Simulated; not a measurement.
# Pd3Sc, PBE: a self-consistent calculation at fixed positions

Program: an electronic-structure code (development build), plane waves with its own PAW datasets. The cell is a known structure type with other elements put in, at an estimated volume. It was generated, and needn't be a real material.

## Input

Lengths are in Å, energies in eV and positions fractional. Keys for the starting density, mixing and convergence are left out.

```yaml
crystal:
  lattice:
    - [4.013036, 0.0, 0.0]
    - [0.0, 4.013036, 0.0]
    - [0.0, 0.0, 4.013036]
  atoms:
    - { symbol: Pd, position: [0.0, 0.5, 0.5] }
    - { symbol: Pd, position: [0.5, 0.0, 0.5] }
    - { symbol: Pd, position: [0.5, 0.5, 0.0] }
    - { symbol: Sc, position: [0.0, 0.0, 0.0] }
kpoints:
  mp_grid: { grid: [5, 5, 5], shift: [0.5, 0.5, 0.5] }
magnetization:
  spin_polarized: false
scf:
  occupations: { method: fermi_dirac }
  lower_state_search: "off"
hamiltonian:
  pseudopotentials: { kind: paw }
  xc: pbe
basis:
  ecutwfc: 420
```

## Result

- Free energy: -23057.7512 eV per cell, -5764.4378 eV per atom (its zero depends on the PAW datasets)
- Energy extrapolated to zero smearing: -23057.7048 eV per cell
- Valence electrons: 65
- k-points at the start of the run: 10
- Spin: not polarised

Electrons near each atom are the smooth valence density's integral over a sphere (radii in Å: Pd 1.40, Sc 1.40). The spheres may overlap, only waves up to 11 Å⁻¹ are summed, and the values aren't ionic charges.

| Atom | Electrons |
|---|---|
| Pd 1 | 17.36 |
| Pd 2 | 17.36 |
| Pd 3 | 17.36 |
| Sc 4 | 9.64 |

Long-wave Fourier components of the smooth valence density, as its integral over the cell times exp(-iG·r), in electrons:

| h k l | d, Å | Re | Im |
|---|---|---|---|
| 0 0 1 | 4.013 | -6.25 | 0.00 |
| 0 1 0 | 4.013 | -6.25 | 0.00 |
| 1 0 0 | 4.013 | -6.25 | 0.00 |
| 0 1 1 | 2.838 | -5.14 | 0.00 |
| 0 1 -1 | 2.838 | -5.14 | 0.00 |
| 1 0 1 | 2.838 | -5.14 | 0.00 |
| 1 0 -1 | 2.838 | -5.14 | 0.00 |
| 1 1 0 | 2.838 | -5.14 | 0.00 |
| 1 -1 0 | 2.838 | -5.14 | 0.00 |
| 1 1 1 | 2.317 | 31.9 | 0.00 |
| 1 1 -1 | 2.317 | 31.9 | 0.00 |
| 1 -1 1 | 2.317 | 31.9 | 0.00 |
| 1 -1 -1 | 2.317 | 31.9 | 0.00 |
| 0 0 2 | 2.006 | 26.4 | 0.00 |

This state isn't known to be the ground state.
